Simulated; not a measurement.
# YInAg2, r2SCAN: a self-consistent calculation at fixed positions

Program: an electronic-structure code (development build), plane waves with its own PAW datasets. The cell is a known structure type with other elements put in, at an estimated volume. It was generated, and needn't be a real material.

## Input

Lengths are in Å, energies in eV and positions fractional. Keys for the starting density, mixing and convergence are left out.

```yaml
crystal:
  lattice:
    - [0.0, 3.504836, 3.504836]
    - [3.504836, 0.0, 3.504836]
    - [3.504836, 3.504836, 0.0]
  atoms:
    - { symbol: "Y", position: [0.0, 0.0, 0.0] }
    - { symbol: In, position: [0.5, 0.5, 0.5] }
    - { symbol: Ag, position: [0.25, 0.25, 0.25] }
    - { symbol: Ag, position: [0.75, 0.75, 0.75] }
kpoints:
  mp_grid: { grid: [5, 5, 5], shift: [0.0, 0.0, 0.0] }
magnetization:
  spin_polarized: false
scf:
  occupations: { method: fermi_dirac }
  lower_state_search: "off"
hamiltonian:
  pseudopotentials: { kind: paw }
  xc: r2scan
basis:
  ecutwfc: 500
```

## Result

- Free energy: -24681.0955 eV per cell, -6170.2739 eV per atom (its zero depends on the PAW datasets)
- Energy extrapolated to zero smearing: -24681.0728 eV per cell
- Valence electrons: 62
- k-points at the start of the run: 10
- Spin: not polarised

Electrons near each atom are the smooth valence density's integral over a sphere (radii in Å: Y 1.40, In 1.40, Ag 1.40). The spheres may overlap, only waves up to 11 Å⁻¹ are summed, and the values aren't ionic charges.

| Atom | Electrons |
|---|---|
| Y 1 | 8.83 |
| In 2 | 11.46 |
| Ag 3 | 18.13 |
| Ag 4 | 18.13 |

Long-wave Fourier components of the smooth valence density, as the integral over the cell of the density times exp(-iG·r), in electrons:

| h k l | d, Å | Re | Im |
|---|---|---|---|
| 0 0 1 | 4.047 | -2.50 | 0.00 |
| 0 1 0 | 4.047 | -2.50 | 0.00 |
| 1 0 0 | 4.047 | -2.50 | 0.00 |
| 1 1 1 | 4.047 | -2.50 | 0.00 |
| 0 1 1 | 3.505 | -13.3 | 0.00 |
| 1 0 1 | 3.505 | -13.3 | 0.00 |
| 1 1 0 | 3.505 | -13.3 | 0.00 |
| 0 1 -1 | 2.478 | 31.7 | 0.00 |
| 1 0 -1 | 2.478 | 31.7 | 0.00 |
| 1 1 2 | 2.478 | 31.7 | 0.00 |
| 1 2 1 | 2.478 | 31.7 | 0.00 |
| 1 -1 0 | 2.478 | 31.7 | 0.00 |
| 2 1 1 | 2.478 | 31.7 | 0.00 |
| 0 1 2 | 2.114 | -1.93 | 0.00 |

This state isn't known to be the ground state.
